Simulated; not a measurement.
# Ti2Si4, a composed functional: a self-consistent calculation at fixed positions

Program: an electronic-structure code (development build), plane waves with its own PAW datasets. The cell is strained, with displaced atoms. It was generated, and needn't be a real material.

## Input

Lengths are in Å, energies in eV and positions fractional. Keys for the starting density, mixing and convergence are left out.

```yaml
crystal:
  lattice:
    - [-4.220167, 2.416507, 0.036239]
    - [-0.052373, 2.390863, 4.277888]
    - [4.163487, 2.318881, -0.01023]
  atoms:
    - { symbol: Ti, position: [0.983116, 0.021533, 0.99316] }
    - { symbol: Ti, position: [0.744175, 0.446987, 0.236329] }
    - { symbol: Si, position: [0.657598, 0.986296, 0.322569] }
    - { symbol: Si, position: [0.343688, 0.979221, 0.643953] }
    - { symbol: Si, position: [0.089882, 0.558943, 0.835023] }
    - { symbol: Si, position: [0.420804, 0.486807, 0.649854] }
kpoints:
  mp_grid: { grid: [3, 3, 3], shift: [0, 0, 0] }
magnetization:
  spin_polarized: false
scf:
  occupations: { method: methfessel_paxton, width: 0.0571 }
hamiltonian:
  pseudopotentials: { kind: paw }
  xc: { preset: r2scan0, exx: 0.081 }
basis:
  ecutwfc: 500
```

## Result

The hybrid ran on the mesh above. Its free energy and density were then corrected to a 5×4×5 mesh, by adding the change that an r2SCAN run showed between the two meshes.

- Free energy: -7564.9088 eV per cell, -1260.8181 eV per atom (its zero depends on the PAW datasets)
- Valence electrons: 40
- k-points at the start of the run: 14
- Spin: not polarised

Electrons near each atom are the smooth valence density's integral over a sphere (radii in Å: Ti 1.40, Si 1.40). The spheres may overlap, only waves up to 11 Å⁻¹ are summed, and the values aren't ionic charges.

| Atom | Electrons |
|---|---|
| Ti 1 | 11.15 |
| Ti 2 | 11.34 |
| Si 3 | 3.75 |
| Si 4 | 3.67 |
| Si 5 | 3.87 |
| Si 6 | 3.96 |

Long-wave Fourier components of the smooth valence density, as its integral over the cell times exp(-iG·r), in electrons:

| h k l | d, Å | Re | Im |
|---|---|---|---|
| 0 1 0 | 4.264 | 0.52 | -3.25 |
| 1 0 -1 | 4.191 | -1.53 | 1.21 |
| 1 1 0 | 3.764 | 10.3 | -6.00 |
| 1 0 0 | 3.720 | 6.15 | 7.68 |
| 0 1 1 | 3.687 | 2.81 | 4.10 |
| 0 0 1 | 3.676 | 7.22 | -5.36 |
| 1 1 -1 | 3.006 | 13.9 | 1.45 |
| 1 -1 -1 | 2.973 | 12.4 | -1.17 |
| 1 1 1 | 2.367 | 0.61 | -2.23 |
| 1 2 0 | 2.364 | 1.34 | 2.69 |
| 2 1 -1 | 2.348 | 4.87 | 6.27 |
| 0 2 1 | 2.337 | 9.24 | -5.19 |
| 1 -1 0 | 2.332 | 3.47 | -3.82 |
| 2 0 -1 | 2.329 | 6.18 | -5.51 |

This state isn't known to be the ground state.
